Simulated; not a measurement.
# Re4Ti4H6Ca2Ni2, PBE: a self-consistent calculation at fixed positions

Program: an electronic-structure code (development build), plane waves with its own PAW datasets. The cell is a stack of two films. It was generated, and needn't be a real material.

## Input

Lengths are in Å, energies in eV and positions fractional. Keys for the starting density, mixing and convergence are left out.

```yaml
crystal:
  lattice:
    - [3.409135, 0.027257, 0.009626]
    - [-0.032536, -4.091877, 0.011548]
    - [0.047227, -0.047466, 16.620921]
  atoms:
    - { symbol: Re, position: [0.018072, 0.811922, 0.063949] }
    - { symbol: Re, position: [0.909233, 0.269136, 0.215177] }
    - { symbol: Re, position: [0.972677, 0.776938, 0.342741] }
    - { symbol: Re, position: [0.974606, 0.283601, 0.484763] }
    - { symbol: Ti, position: [0.492536, 0.289265, 0.071543] }
    - { symbol: Ti, position: [0.540206, 0.767232, 0.211325] }
    - { symbol: Ti, position: [0.506377, 0.252892, 0.352674] }
    - { symbol: Ti, position: [0.522499, 0.774498, 0.484839] }
    - { symbol: H, position: [0.708604, 0.864972, 0.733079] }
    - { symbol: H, position: [0.737638, 0.881338, 0.923898] }
    - { symbol: H, position: [0.231257, 0.339291, 0.726524] }
    - { symbol: H, position: [0.271377, 0.360912, 0.928856] }
    - { symbol: H, position: [0.11931, 0.909917, 0.619643] }
    - { symbol: H, position: [0.183489, 0.85587, 0.823761] }
    - { symbol: Ca, position: [0.726409, 0.361074, 0.623593] }
    - { symbol: Ca, position: [0.72074, 0.338139, 0.82144] }
    - { symbol: Ni, position: [0.232434, 0.840556, 0.727955] }
    - { symbol: Ni, position: [0.171548, 0.876772, 0.925951] }
kpoints:
  mp_grid: { grid: [5, 5, 1], shift: [0.0, 0.0, 0.5] }
magnetization:
  spin_polarized: false
scf:
  occupations: { method: fermi_dirac }
  lower_state_search: "off"
hamiltonian:
  pseudopotentials: { kind: paw }
  xc: pbe
basis:
  ecutwfc: 420
```

## Result

- Free energy: -68879.0979 eV per cell, -3826.6165 eV per atom (its zero depends on the PAW datasets)
- Energy extrapolated to zero smearing: -68878.9305 eV per cell
- Valence electrons: 170
- k-points at the start of the run: 13
- Spin: not polarised

Electrons near each atom are the smooth valence density's integral over a sphere (radii in Å: Re 1.40, Ti 1.40, H 0.66, Ca 1.40, Ni 1.38). The spheres may overlap, only waves up to 11 Å⁻¹ are summed, and the values aren't ionic charges.

| Atom | Electrons |
|---|---|
| Re 1 | 13.61 |
| Re 2 | 13.76 |
| Re 3 | 13.71 |
| Re 4 | 13.79 |
| Ti 5 | 11.02 |
| Ti 6 | 11.37 |
| Ti 7 | 11.28 |
| Ti 8 | 11.12 |
| H 9 | 0.68 |
| H 10 | 0.70 |
| H 11 | 0.64 |
| H 12 | 0.58 |
| H 13 | 0.60 |
| H 14 | 0.70 |
| Ca 15 | 8.78 |
| Ca 16 | 8.52 |
| Ni 17 | 17.85 |
| Ni 18 | 17.92 |

Long-wave Fourier components of the smooth valence density, as its integral over the cell times exp(-iG·r), in electrons:

| h k l | d, Å | Re | Im |
|---|---|---|---|
| 0 0 1 | 16.620 | 0.61 | -15.2 |
| 0 0 2 | 8.310 | -2.89 | 6.43 |
| 0 0 3 | 5.540 | 0.16 | -10.5 |
| 0 0 4 | 4.155 | 12.9 | 8.22 |
| 0 1 0 | 4.091 | 14.8 | 12.6 |
| 0 1 1 | 3.978 | 2.35 | 17.4 |
| 0 1 -1 | 3.967 | 21.1 | 5.19 |
| 0 1 2 | 3.679 | -5.82 | 4.95 |
| 0 1 -2 | 3.662 | 6.91 | -10.8 |
| 1 0 0 | 3.409 | 10.7 | -5.67 |
| 1 0 1 | 3.343 | 24.4 | -12.4 |
| 1 0 -1 | 3.336 | -13.8 | -16.4 |
| 0 0 5 | 3.324 | -20.4 | 2.34 |
| 0 1 3 | 3.300 | 11.7 | 11.7 |

This state isn't known to be the ground state.
